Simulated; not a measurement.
# Nd2P2, r2SCAN: a self-consistent calculation at fixed positions

Program: an electronic-structure code (development build), plane waves with its own PAW datasets. The cell is a known structure type with other elements put in, at an estimated volume. It was generated, and needn't be a real material.

## Input

Lengths are in Å, energies in eV and positions fractional. Keys for the starting density, mixing and convergence are left out.

```yaml
crystal:
  lattice:
    - [5.91279523, 2.95639762, 2.95639762]
    - [2.95639762, 5.91279523, 2.95639762]
    - [2.95639762, 2.95639762, 5.91279523]
  atoms:
    - { symbol: Nd, position: [0.0, 0.0, 0.0], spin: 3.0 }
    - { symbol: Nd, position: [0.5, 0.5, 0.5], spin: -3.0 }
    - { symbol: P, position: [0.25, 0.25, 0.25] }
    - { symbol: P, position: [0.75, 0.75, 0.75] }
kpoints:
  mp_grid: { grid: [5, 5, 5], shift: [0.5, 0.5, 0.5] }
magnetization:
  spin_polarized: true
scf:
  occupations: { method: fermi_dirac, width: 0.0124 }
hamiltonian:
  pseudopotentials: { kind: paw }
  xc: r2scan
basis:
  ecutwfc: 500
```

## Result

- Free energy: -16215.9914 eV per cell, -4053.9979 eV per atom (its zero depends on the PAW datasets)
- Energy extrapolated to zero smearing: -16215.9914 eV per cell
- Valence electrons: 38
- k-points at the start of the run: 63 (the crystal's symmetry wasn't imposed)
- Spin: collinear
- Total spin moment of the cell: about 0.0 μB

Electrons near each atom are the smooth valence density's integral over a sphere (radii in Å: Nd 1.40, P 1.39). The spheres may overlap, only waves up to 11 Å⁻¹ are summed, and the values aren't ionic charges. The spin moments are the program's own, from other spheres that don't overlap.

| Atom | Electrons | Spin moment, μB |
|---|---|---|
| Nd 1 | 11.44 | 3.09 |
| Nd 2 | 11.44 | -3.09 |
| P 3 | 4.59 | 0.00 |
| P 4 | 4.59 | 0.00 |

Long-wave Fourier components of the smooth valence density, as its integral over the cell times exp(-iG·r), in electrons:

| h k l | d, Å | Re | Im |
|---|---|---|---|
| 2 2 2 | 3.414 | 10.3 | 0.00 |
| 0 1 1 | 3.414 | 10.3 | 0.00 |
| 1 1 0 | 3.414 | 10.3 | 0.00 |
| 1 0 1 | 3.414 | 10.3 | 0.00 |
| 1 2 1 | 2.956 | 16.4 | 0.00 |
| 2 1 1 | 2.956 | 16.4 | 0.00 |
| 1 1 2 | 2.956 | 16.4 | 0.00 |
| 2 3 3 | 2.091 | 7.84 | 0.00 |
| 3 2 3 | 2.091 | 7.84 | 0.00 |
| 3 3 2 | 2.091 | 7.84 | 0.00 |
| 1 0 -1 | 2.091 | 7.84 | 0.00 |
| 1 -1 0 | 2.091 | 7.84 | 0.00 |
| 0 1 -1 | 2.091 | 7.84 | 0.00 |
| 3 3 4 | 1.783 | 4.64 | 0.00 |

This state isn't known to be the ground state. An open f shell has many self-consistent states, and a run often ends in a higher one.
